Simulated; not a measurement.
# Cu4La2, r2SCAN: a self-consistent calculation at fixed positions

Program: an electronic-structure code (development build), plane waves with its own PAW datasets. The cell is strained, with displaced atoms. It was generated, and needn't be a real material.

## Input

Lengths are in Å, energies in eV and positions fractional. Keys for the starting density, mixing and convergence are left out.

```yaml
crystal:
  lattice:
    - [4.423619, 0.011508, -0.010539]
    - [-2.211075, 3.823937, 3.767951]
    - [2.192611, -3.813069, 3.746667]
  atoms:
    - { symbol: Cu, position: [0.435594, 0.093132, 0.38735] }
    - { symbol: Cu, position: [0.362414, 0.577566, 0.918024] }
    - { symbol: Cu, position: [0.620287, 0.398874, 0.081922] }
    - { symbol: Cu, position: [0.681331, 0.960203, 0.588558] }
    - { symbol: La, position: [0.084372, 0.053821, 0.985213] }
    - { symbol: La, position: [0.995529, 0.502894, 0.487702] }
kpoints:
  mp_grid: { grid: [5, 4, 4], shift: [0.0, 0.0, 0.0] }
magnetization:
  spin_polarized: false
scf:
  occupations: { method: gaussian, width: 0.0221 }
  lower_state_search: "off"
hamiltonian:
  pseudopotentials: { kind: paw }
  xc: r2scan
basis:
  ecutwfc: 500
```

## Result

- Free energy: -39054.5316 eV per cell, -6509.0886 eV per atom (its zero depends on the PAW datasets)
- Energy extrapolated to zero smearing: -39054.5313 eV per cell
- Valence electrons: 98
- k-points at the start of the run: 42
- Spin: not polarised

Electrons near each atom are the smooth valence density's integral over a sphere (radii in Å: Cu 1.40, La 1.40). The spheres may overlap, only waves up to 11 Å⁻¹ are summed, and the values aren't ionic charges.

| Atom | Electrons |
|---|---|
| Cu 1 | 18.69 |
| Cu 2 | 18.55 |
| Cu 3 | 18.69 |
| Cu 4 | 18.57 |
| La 5 | 8.25 |
| La 6 | 8.20 |

Long-wave Fourier components of the smooth valence density, as its integral over the cell times exp(-iG·r), in electrons:

| h k l | d, Å | Re | Im |
|---|---|---|---|
| 0 1 0 | 5.368 | 1.56 | -9.95 |
| 0 0 1 | 5.353 | 2.30 | -1.98 |
| 1 0 0 | 3.838 | -33.1 | 4.35 |
| 0 1 -1 | 3.824 | -20.0 | -0.18 |
| 1 -1 1 | 3.821 | -6.62 | 1.30 |
| 1 -1 0 | 3.820 | -5.43 | 0.97 |
| 1 0 1 | 3.804 | -3.18 | -4.91 |
| 0 1 1 | 3.757 | -52.0 | -0.53 |
| 1 0 -1 | 2.707 | -2.29 | -15.0 |
| 1 1 0 | 2.705 | 3.12 | 14.2 |
| 1 -2 1 | 2.699 | 3.99 | -2.49 |
| 1 -1 2 | 2.689 | 1.01 | -1.31 |
| 1 -1 -1 | 2.689 | 47.0 | -7.71 |
| 1 -2 0 | 2.687 | 17.1 | -0.28 |

This state isn't known to be the ground state.
